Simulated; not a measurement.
# SOSiH4, a composed functional: a self-consistent calculation at fixed positions

Program: an electronic-structure code (development build), plane waves with its own PAW datasets. The system is an isolated atom, molecule or cluster in a periodic box.

## Input

Lengths are in Å, energies in eV and positions fractional. Keys for the starting density, mixing and convergence are left out.

```yaml
crystal:
  lattice:
    - [10.581206, 0.0, 0.0]
    - [0.0, 11.245831, 0.0]
    - [0.0, 0.0, 11.5983]
  atoms:
    - { symbol: S, position: [0.422240222, 0.546839892, 0.648378045], spin: 0.3333 }
    - { symbol: O, position: [0.386508927, 0.435612919, 0.553266307], spin: 0.3333 }
    - { symbol: Si, position: [0.516120097, 0.427950377, 0.452834845], spin: 0.3333 }
    - { symbol: H, position: [0.418256402, 0.638554567, 0.571855031] }
    - { symbol: H, position: [0.558064486, 0.545309085, 0.431357399] }
    - { symbol: H, position: [0.613491073, 0.361445433, 0.50543973] }
    - { symbol: H, position: [0.477210893, 0.37079335, 0.351621955] }
kpoints:
  mp_grid: { grid: [1, 1, 1], shift: [0.0, 0.0, 0.0] }
magnetization:
  spin_polarized: true
scf:
  occupations: { method: fermi_dirac }
hamiltonian:
  pseudopotentials: { kind: paw }
  xc:
    exchange: { pbe: { weight: 1.0, kappa: 1.243, mu: 0.1052 } }
    correlation: pbesol
basis:
  ecutwfc: 420
total_charge: -1
```

## Result

- Free energy: -2122.1625 eV per cell, -303.1661 eV per atom (its zero depends on the PAW datasets)
- Energy extrapolated to zero smearing: -2122.0661 eV per cell
- Valence electrons: 21
- k-points at the start of the run: 1
- Spin: collinear
- Total spin moment of the cell: about 0.3 μB

Electrons near each atom are the smooth valence density's integral over a sphere (radii in Å: S 1.32, O 0.95, Si 1.40, H 0.66). The spheres may overlap, only waves up to 11 Å⁻¹ are summed, and the values aren't ionic charges. The spin moments are the program's own, from other spheres that don't overlap.

| Atom | Electrons | Spin moment, μB |
|---|---|---|
| S 1 | 5.79 | 0.02 |
| O 2 | 5.73 | 0.05 |
| Si 3 | 4.49 | 0.00 |
| H 4 | 0.75 | 0.00 |
| H 5 | 0.76 | 0.00 |
| H 6 | 0.76 | 0.00 |
| H 7 | 0.77 | 0.00 |

Long-wave Fourier components of the smooth valence density, as its integral over the cell times exp(-iG·r), in electrons:

| h k l | d, Å | Re | Im |
|---|---|---|---|
| 0 0 1 | 11.598 | -15.9 | 4.83 |
| 0 1 0 | 11.246 | -17.2 | -2.72 |
| 1 0 0 | 10.581 | -16.6 | -5.83 |
| 0 1 1 | 8.074 | 11.7 | -1.56 |
| 0 1 -1 | 8.074 | 15.1 | 7.46 |
| 1 0 1 | 7.817 | 16.5 | 0.76 |
| 1 0 -1 | 7.817 | 9.25 | 7.94 |
| 1 1 0 | 7.706 | 14.0 | 7.45 |
| 1 -1 0 | 7.706 | 14.0 | 3.13 |
| 1 1 1 | 6.419 | -12.2 | -2.57 |
| 1 1 -1 | 6.419 | -8.90 | -9.89 |
| 1 -1 1 | 6.419 | -15.9 | 1.36 |
| 1 -1 -1 | 6.419 | -6.32 | -4.71 |
| 0 0 2 | 5.799 | 6.97 | -5.76 |

This state isn't known to be the ground state.
